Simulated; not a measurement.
# Ge4Pt4Se4, PBEsol with spin-orbit coupling: a self-consistent calculation at fixed positions

Program: an electronic-structure code (development build), plane waves with its own PAW datasets. The cell matches entry 2106920 of the Crystallography Open Database, at 0.973 times its volume per atom.

## Input

Lengths are in Å, energies in eV and positions fractional. Keys for the starting density, mixing and convergence are left out.

```yaml
crystal:
  lattice:
    - [5.960419, 0.0, 0.0]
    - [0.0, 6.016901, 0.0]
    - [0.0, 0.0, 5.937627]
  atoms:
    - { symbol: Ge, position: [0.3833, 0.1364, 0.6168] }
    - { symbol: Ge, position: [0.6167, 0.8636, 0.1168] }
    - { symbol: Ge, position: [0.1167, 0.1364, 0.1168] }
    - { symbol: Ge, position: [0.8833, 0.8636, 0.6168] }
    - { symbol: Pt, position: [0.0086, 0.742, 0.0] }
    - { symbol: Pt, position: [0.9914, 0.258, 0.5] }
    - { symbol: Pt, position: [0.4914, 0.742, 0.5] }
    - { symbol: Pt, position: [0.5086, 0.258, 0.0] }
    - { symbol: Se, position: [0.6198, 0.3759, 0.382] }
    - { symbol: Se, position: [0.3802, 0.6241, 0.882] }
    - { symbol: Se, position: [0.8802, 0.3759, 0.882] }
    - { symbol: Se, position: [0.1198, 0.6241, 0.382] }
kpoints:
  mp_grid: { grid: [3, 3, 3], shift: [0.0, 0.5, 0.5] }
magnetization:
  noncollinear: true
  spin_orbit: true
scf:
  occupations: { method: fermi_dirac, width: 0.1116 }
hamiltonian:
  pseudopotentials: { kind: paw_fr }
  xc: pbesol
basis:
  ecutwfc: 420
```

## Result

- Free energy: -88389.1367 eV per cell, -7365.7614 eV per atom (its zero depends on the PAW datasets)
- Energy extrapolated to zero smearing: -88389.1313 eV per cell
- Valence electrons: 192
- k-points at the start of the run: 8
- Spin: spinor wavefunctions, with every site's spin moment under 0.01 μB

Electrons near each atom are the smooth valence density's integral over a sphere (radii in Å: Ge 1.40, Pt 1.40, Se 1.40). The spheres may overlap, only waves up to 11 Å⁻¹ are summed, and the values aren't ionic charges.

| Atom | Electrons |
|---|---|
| Ge 1 | 13.04 |
| Ge 2 | 13.04 |
| Ge 3 | 13.04 |
| Ge 4 | 13.04 |
| Pt 5 | 17.33 |
| Pt 6 | 17.33 |
| Pt 7 | 17.33 |
| Pt 8 | 17.33 |
| Se 9 | 15.37 |
| Se 10 | 15.37 |
| Se 11 | 15.37 |
| Se 12 | 15.37 |

Long-wave Fourier components of the smooth valence density, as its integral over the cell times exp(-iG·r), in electrons:

| h k l | d, Å | Re | Im |
|---|---|---|---|
| 0 1 0 | 6.017 | -11.0 | 0.00 |
| 1 1 0 | 4.234 | 4.80 | 0.00 |
| 1 -1 0 | 4.234 | -4.80 | 0.00 |
| 1 1 1 | 3.448 | 0.66 | 13.4 |
| 1 1 -1 | 3.448 | -0.66 | 13.4 |
| 1 -1 1 | 3.448 | -0.66 | -13.4 |
| 1 -1 -1 | 3.448 | 0.66 | -13.4 |
| 0 2 0 | 3.009 | -48.3 | 0.00 |
| 2 0 0 | 2.980 | 49.7 | 0.00 |
| 0 0 2 | 2.969 | 50.6 | 4.86 |
| 1 2 0 | 2.686 | -51.5 | 0.00 |
| 1 -2 0 | 2.686 | 51.5 | 0.00 |
| 2 1 0 | 2.671 | -1.20 | 0.00 |
| 2 -1 0 | 2.671 | -1.20 | 0.00 |

This state isn't known to be the ground state.
